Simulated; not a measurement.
# ZrCu, a composed functional: a self-consistent calculation at fixed positions

Program: an electronic-structure code (development build), plane waves with its own PAW datasets. The cell is a known structure type with other elements put in, then strained and with its atoms displaced. It was generated, and needn't be a real material.

## Input

Lengths are in Å, energies in eV and positions fractional. Keys for the starting density, mixing and convergence are left out.

```yaml
crystal:
  lattice:
    - [3.064722, 0.020071, -0.08268]
    - [0.020071, 3.098438, 0.105394]
    - [-0.08268, 0.105394, 3.288847]
  atoms:
    - { symbol: Zr, position: [0.479607, 0.426872, 0.480254] }
    - { symbol: Cu, position: [0.063781, 0.036666, 0.02431] }
kpoints:
  mp_grid: { grid: [6, 6, 6], shift: [0.5, 0.0, 0.0] }
magnetization:
  spin_polarized: false
scf:
  occupations: { method: fermi_dirac, width: 0.1095 }
  lower_state_search: "off"
hamiltonian:
  pseudopotentials: { kind: paw }
  xc: { exchange: { rpw86: 0.29, b88: 0.71 }, correlation: lda }
basis:
  ecutwfc: 420
```

## Result

- Free energy: -10920.6212 eV per cell, -5460.3106 eV per atom (its zero depends on the PAW datasets)
- Energy extrapolated to zero smearing: -10920.5802 eV per cell
- Valence electrons: 31
- k-points at the start of the run: 108
- Spin: not polarised

Electrons near each atom are the smooth valence density's integral over a sphere (radii in Å: Zr 1.40, Cu 1.40). The spheres may overlap, only waves up to 11 Å⁻¹ are summed, and the values aren't ionic charges.

| Atom | Electrons |
|---|---|
| Zr 1 | 10.43 |
| Cu 2 | 19.09 |

Long-wave Fourier components of the smooth valence density, as its integral over the cell times exp(-iG·r), in electrons:

| h k l | d, Å | Re | Im |
|---|---|---|---|
| 0 0 1 | 3.280 | 8.44 | -3.15 |
| 0 1 0 | 3.093 | 8.89 | -6.18 |
| 1 0 0 | 3.061 | 7.51 | -6.58 |
| 0 1 1 | 2.329 | 15.2 | -2.46 |
| 1 0 -1 | 2.299 | 16.3 | -3.08 |
| 1 1 0 | 2.193 | 12.9 | -5.11 |
| 1 0 1 | 2.181 | 13.9 | -5.44 |
| 0 1 -1 | 2.179 | 15.6 | 0.29 |
| 1 -1 0 | 2.159 | 15.3 | -3.23 |
| 1 -1 -1 | 1.877 | 8.21 | 1.03 |
| 1 1 1 | 1.831 | 5.37 | -9.11 |
| 1 1 -1 | 1.815 | 6.90 | -5.94 |
| 1 -1 1 | 1.738 | 7.20 | -2.69 |
| 0 0 2 | 1.640 | 10.9 | -2.36 |

This state isn't known to be the ground state.
